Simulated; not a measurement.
# Ce2Pt6, r2SCAN: a self-consistent calculation at fixed positions

Program: an electronic-structure code (development build), plane waves with its own PAW datasets. The cell is strained, with displaced atoms. It was generated, and needn't be a real material.

## Input

Lengths are in Å, energies in eV and positions fractional. Keys for the starting density, mixing and convergence are left out.

```yaml
crystal:
  lattice:
    - [8.186211, 0.012268, 0.015172]
    - [0.006134, 4.046563, 0.011432]
    - [0.007586, 0.011432, 4.013595]
  atoms:
    - { symbol: Ce, position: [0.981543, 0.951365, 0.996274] }
    - { symbol: Ce, position: [0.505032, 0.011883, 0.979574] }
    - { symbol: Pt, position: [0.001886, 0.473347, 0.518177] }
    - { symbol: Pt, position: [0.514164, 0.493714, 0.500747] }
    - { symbol: Pt, position: [0.238775, 0.006781, 0.542092] }
    - { symbol: Pt, position: [0.755075, 0.996422, 0.523023] }
    - { symbol: Pt, position: [0.239007, 0.495444, 0.997889] }
    - { symbol: Pt, position: [0.761578, 0.507418, 0.043374] }
kpoints:
  mp_grid: { grid: [3, 5, 5], shift: [0.5, 0.5, 0.0] }
magnetization:
  spin_polarized: false
scf:
  occupations: { method: fermi_dirac }
  lower_state_search: standard
hamiltonian:
  pseudopotentials: { kind: paw }
  xc: r2scan
basis:
  ecutwfc: 500
```

## Result

- Free energy: -88406.7285 eV per cell, -11050.8411 eV per atom (its zero depends on the PAW datasets)
- Energy extrapolated to zero smearing: -88406.6374 eV per cell
- Valence electrons: 132
- k-points at the start of the run: 38
- Spin: not polarised

Electrons near each atom are the smooth valence density's integral over a sphere (radii in Å: Ce 1.40, Pt 1.40). The spheres may overlap, only waves up to 11 Å⁻¹ are summed, and the values aren't ionic charges.

| Atom | Electrons |
|---|---|
| Ce 1 | 9.84 |
| Ce 2 | 9.63 |
| Pt 3 | 17.28 |
| Pt 4 | 17.17 |
| Pt 5 | 17.16 |
| Pt 6 | 17.30 |
| Pt 7 | 17.14 |
| Pt 8 | 17.32 |

Long-wave Fourier components of the smooth valence density, as its integral over the cell times exp(-iG·r), in electrons:

| h k l | d, Å | Re | Im |
|---|---|---|---|
| 1 0 0 | 8.186 | 4.10 | 2.81 |
| 2 0 0 | 4.093 | -13.3 | -2.49 |
| 0 1 0 | 4.046 | -13.4 | -1.23 |
| 0 0 1 | 4.013 | -13.2 | 4.70 |
| 1 1 0 | 3.632 | -2.61 | 0.59 |
| 1 -1 0 | 3.623 | 1.30 | -0.73 |
| 1 0 1 | 3.609 | 5.57 | -0.08 |
| 1 0 -1 | 3.598 | -4.38 | -1.69 |
| 2 1 0 | 2.882 | -13.3 | 0.64 |
| 2 -1 0 | 2.873 | -12.0 | 3.09 |
| 2 0 1 | 2.871 | -11.7 | 3.90 |
| 2 0 -1 | 2.860 | -13.2 | 3.25 |
| 0 1 1 | 2.858 | -11.7 | 9.79 |
| 0 1 -1 | 2.841 | -12.5 | -2.85 |

This state isn't known to be the ground state.
